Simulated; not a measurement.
# SONCH4, r2SCAN: a self-consistent calculation at fixed positions

Program: an electronic-structure code (development build), plane waves with its own PAW datasets. The system is an isolated atom, molecule or cluster in a periodic box.

## Input

Lengths are in Å, energies in eV and positions fractional. Keys for the starting density, mixing and convergence are left out.

```yaml
crystal:
  lattice:
    - [10.720035, 0.0, 0.0]
    - [0.0, 12.723216, 0.0]
    - [0.0, 0.0, 11.791017]
  atoms:
    - { symbol: S, position: [0.59608699, 0.527547338, 0.517562876] }
    - { symbol: O, position: [0.598187418, 0.396637374, 0.488995733] }
    - { symbol: "N", position: [0.490975656, 0.351816495, 0.530564511] }
    - { symbol: C, position: [0.496674468, 0.564992841, 0.40262737], spin: 1.0 }
    - { symbol: H, position: [0.486337487, 0.364534651, 0.613736546] }
    - { symbol: H, position: [0.418875192, 0.386121802, 0.491614389] }
    - { symbol: H, position: [0.401812582, 0.550266673, 0.422716433] }
    - { symbol: H, position: [0.509300725, 0.648183505, 0.386263454] }
kpoints:
  mp_grid: { grid: [1, 1, 1], shift: [0.0, 0.0, 0.0] }
magnetization:
  spin_polarized: true
scf:
  occupations: { method: cold, width: 0.019 }
hamiltonian:
  pseudopotentials: { kind: paw }
  xc: r2scan
basis:
  ecutwfc: 500
```

## Result

- Free energy: -2170.0520 eV per cell, -271.2565 eV per atom (its zero depends on the PAW datasets)
- Energy extrapolated to zero smearing: -2170.0520 eV per cell
- Valence electrons: 25
- k-points at the start of the run: 1
- Spin: collinear
- Total spin moment of the cell: about 1.0 μB

Electrons near each atom are the smooth valence density's integral over a sphere (radii in Å: S 1.32, O 0.95, N 1.02, C 1.06, H 0.66). The spheres may overlap, only waves up to 11 Å⁻¹ are summed, and the values aren't ionic charges. The spin moments are the program's own, from other spheres that don't overlap.

| Atom | Electrons | Spin moment, μB |
|---|---|---|
| S 1 | 5.83 | 0.05 |
| O 2 | 5.90 | 0.03 |
| N 3 | 5.63 | 0.00 |
| C 4 | 4.18 | 0.14 |
| H 5 | 1.02 | 0.00 |
| H 6 | 1.01 | 0.00 |
| H 7 | 0.91 | 0.01 |
| H 8 | 0.88 | -0.01 |

Long-wave Fourier components of the smooth valence density, as its integral over the cell times exp(-iG·r), in electrons:

| h k l | d, Å | Re | Im |
|---|---|---|---|
| 0 1 0 | 12.723 | -19.6 | -5.32 |
| 0 0 1 | 11.791 | -22.7 | -1.64 |
| 1 0 0 | 10.720 | -21.5 | 5.34 |
| 0 1 1 | 8.648 | 20.0 | 7.14 |
| 0 1 -1 | 8.648 | 15.6 | 3.86 |
| 1 1 0 | 8.198 | 17.8 | 0.05 |
| 1 -1 0 | 8.198 | 15.6 | -9.36 |
| 1 0 1 | 7.932 | 19.2 | -3.65 |
| 1 0 -1 | 7.932 | 19.7 | -6.69 |
| 1 1 1 | 6.731 | -18.1 | -2.24 |
| 1 1 -1 | 6.731 | -14.3 | 1.50 |
| 1 -1 1 | 6.731 | -11.5 | 8.16 |
| 1 -1 -1 | 6.731 | -16.4 | 10.6 |
| 0 2 0 | 6.362 | 7.64 | 5.70 |

This state isn't known to be the ground state.
